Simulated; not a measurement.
# C4O8Rb4, PBE: a self-consistent calculation at fixed positions

Program: an electronic-structure code (development build), plane waves with its own PAW datasets. The cell is a slab in vacuum. It was generated, and needn't be a real material.

## Input

Lengths are in Å, energies in eV and positions fractional. Keys for the starting density, mixing and convergence are left out.

```yaml
crystal:
  lattice:
    - [12.141065, 0.0, 0.0]
    - [-0.112551, -6.338938, 0.0]
    - [0.0, 0.0, 15.549571]
  atoms:
    - { symbol: C, position: [0.618701, 0.055937, 0.160369] }
    - { symbol: C, position: [0.511058, 0.91366, 0.183333] }
    - { symbol: C, position: [0.076101, 0.443083, 0.045696] }
    - { symbol: C, position: [0.963311, 0.565695, 0.061471] }
    - { symbol: O, position: [0.604273, 0.251054, 0.157317] }
    - { symbol: O, position: [0.523999, 0.734424, 0.180983] }
    - { symbol: O, position: [0.06062, 0.251689, 0.040948] }
    - { symbol: O, position: [0.979085, 0.749347, 0.066481] }
    - { symbol: O, position: [0.714744, 0.976869, 0.137426] }
    - { symbol: O, position: [0.43237, 0.022626, 0.206973] }
    - { symbol: O, position: [0.156868, 0.532096, 0.018931] }
    - { symbol: O, position: [0.894186, 0.466157, 0.095373] }
    - { symbol: Rb, position: [0.658162, 0.600557, 0.018853] }
    - { symbol: Rb, position: [0.37937, 0.390548, 0.090049] }
    - { symbol: Rb, position: [0.200911, 0.90034, 0.141962] }
    - { symbol: Rb, position: [0.935862, 0.100261, 0.203071] }
kpoints:
  mp_grid: { grid: [2, 3, 1], shift: [0.0, 0.0, 0.0] }
magnetization:
  spin_polarized: false
scf:
  occupations: { method: fermi_dirac }
  lower_state_search: "off"
hamiltonian:
  pseudopotentials: { kind: paw }
  xc: pbe
basis:
  ecutwfc: 420
```

## Result

- Free energy: -18611.2180 eV per cell, -1163.2011 eV per atom (its zero depends on the PAW datasets)
- Energy extrapolated to zero smearing: -18611.2161 eV per cell
- Valence electrons: 100
- k-points at the start of the run: 4
- Spin: not polarised

Electrons near each atom are the smooth valence density's integral over a sphere (radii in Å: C 1.06, O 0.95, Rb 1.40). The spheres may overlap, only waves up to 11 Å⁻¹ are summed, and the values aren't ionic charges.

| Atom | Electrons |
|---|---|
| C 1 | 5.31 |
| C 2 | 6.12 |
| C 3 | 6.00 |
| C 4 | 6.37 |
| O 5 | 5.93 |
| O 6 | 6.12 |
| O 7 | 5.98 |
| O 8 | 6.08 |
| O 9 | 5.82 |
| O 10 | 5.96 |
| O 11 | 6.04 |
| O 12 | 6.11 |
| Rb 13 | 7.42 |
| Rb 14 | 7.43 |
| Rb 15 | 7.43 |
| Rb 16 | 7.43 |

Long-wave Fourier components of the smooth valence density, as its integral over the cell times exp(-iG·r), in electrons:

| h k l | d, Å | Re | Im |
|---|---|---|---|
| 0 0 1 | 15.550 | 68.3 | -58.9 |
| 1 0 0 | 12.139 | 2.26 | 3.88 |
| 1 0 1 | 9.569 | 13.5 | 8.08 |
| 1 0 -1 | 9.569 | 4.39 | -6.21 |
| 0 0 2 | 7.775 | 9.24 | -64.0 |
| 1 0 2 | 6.547 | 24.3 | -3.43 |
| 1 0 -2 | 6.547 | 16.2 | -6.01 |
| 0 1 0 | 6.339 | -0.39 | 0.26 |
| 2 0 0 | 6.070 | 19.4 | -11.0 |
| 0 1 1 | 5.870 | -14.4 | -13.4 |
| 0 1 -1 | 5.870 | -11.7 | 16.0 |
| 1 -1 0 | 5.660 | -9.27 | 5.69 |
| 2 0 1 | 5.654 | 9.55 | -26.4 |
| 2 0 -1 | 5.654 | 10.3 | 2.51 |

This state isn't known to be the ground state.
